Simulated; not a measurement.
# RuHf, PBE: a self-consistent calculation at fixed positions

Program: an electronic-structure code (development build), plane waves with its own PAW datasets. The cell is a known structure type with other elements put in, at an estimated volume. It was generated, and needn't be a real material.

## Input

Lengths are in Å, energies in eV and positions fractional. Keys for the starting density, mixing and convergence are left out.

```yaml
crystal:
  lattice:
    - [3.202997, 0.0, 0.0]
    - [0.0, 3.202997, 0.0]
    - [0.0, 0.0, 3.202997]
  atoms:
    - { symbol: Ru, position: [0.0, 0.0, 0.0] }
    - { symbol: Hf, position: [0.5, 0.5, 0.5] }
kpoints:
  mp_grid: { grid: [6, 6, 6], shift: [0.0, 0.0, 0.0] }
magnetization:
  spin_polarized: false
scf:
  occupations: { method: fermi_dirac }
  lower_state_search: "off"
hamiltonian:
  pseudopotentials: { kind: paw }
  xc: pbe
basis:
  ecutwfc: 420
```

## Result

- Free energy: -21601.5060 eV per cell, -10800.7530 eV per atom (its zero depends on the PAW datasets)
- Energy extrapolated to zero smearing: -21601.4911 eV per cell
- Valence electrons: 42
- k-points at the start of the run: 20
- Spin: not polarised

Electrons near each atom are the smooth valence density's integral over a sphere (radii in Å: Ru 1.40, Hf 1.40). The spheres may overlap, only waves up to 11 Å⁻¹ are summed, and the values aren't ionic charges.

| Atom | Electrons |
|---|---|
| Ru 1 | 15.35 |
| Hf 2 | 24.23 |

Long-wave Fourier components of the smooth valence density, as its integral over the cell times exp(-iG·r), in electrons:

| h k l | d, Å | Re | Im |
|---|---|---|---|
| 0 0 1 | 3.203 | -7.88 | 0.00 |
| 0 1 0 | 3.203 | -7.88 | 0.00 |
| 1 0 0 | 3.203 | -7.88 | 0.00 |
| 0 1 1 | 2.265 | 20.8 | 0.00 |
| 0 1 -1 | 2.265 | 20.8 | 0.00 |
| 1 0 1 | 2.265 | 20.8 | 0.00 |
| 1 0 -1 | 2.265 | 20.8 | 0.00 |
| 1 1 0 | 2.265 | 20.8 | 0.00 |
| 1 -1 0 | 2.265 | 20.8 | 0.00 |
| 1 1 1 | 1.849 | -6.06 | 0.00 |
| 1 1 -1 | 1.849 | -6.06 | 0.00 |
| 1 -1 1 | 1.849 | -6.06 | 0.00 |
| 1 -1 -1 | 1.849 | -6.06 | 0.00 |
| 0 0 2 | 1.601 | 12.4 | 0.00 |

This state isn't known to be the ground state.
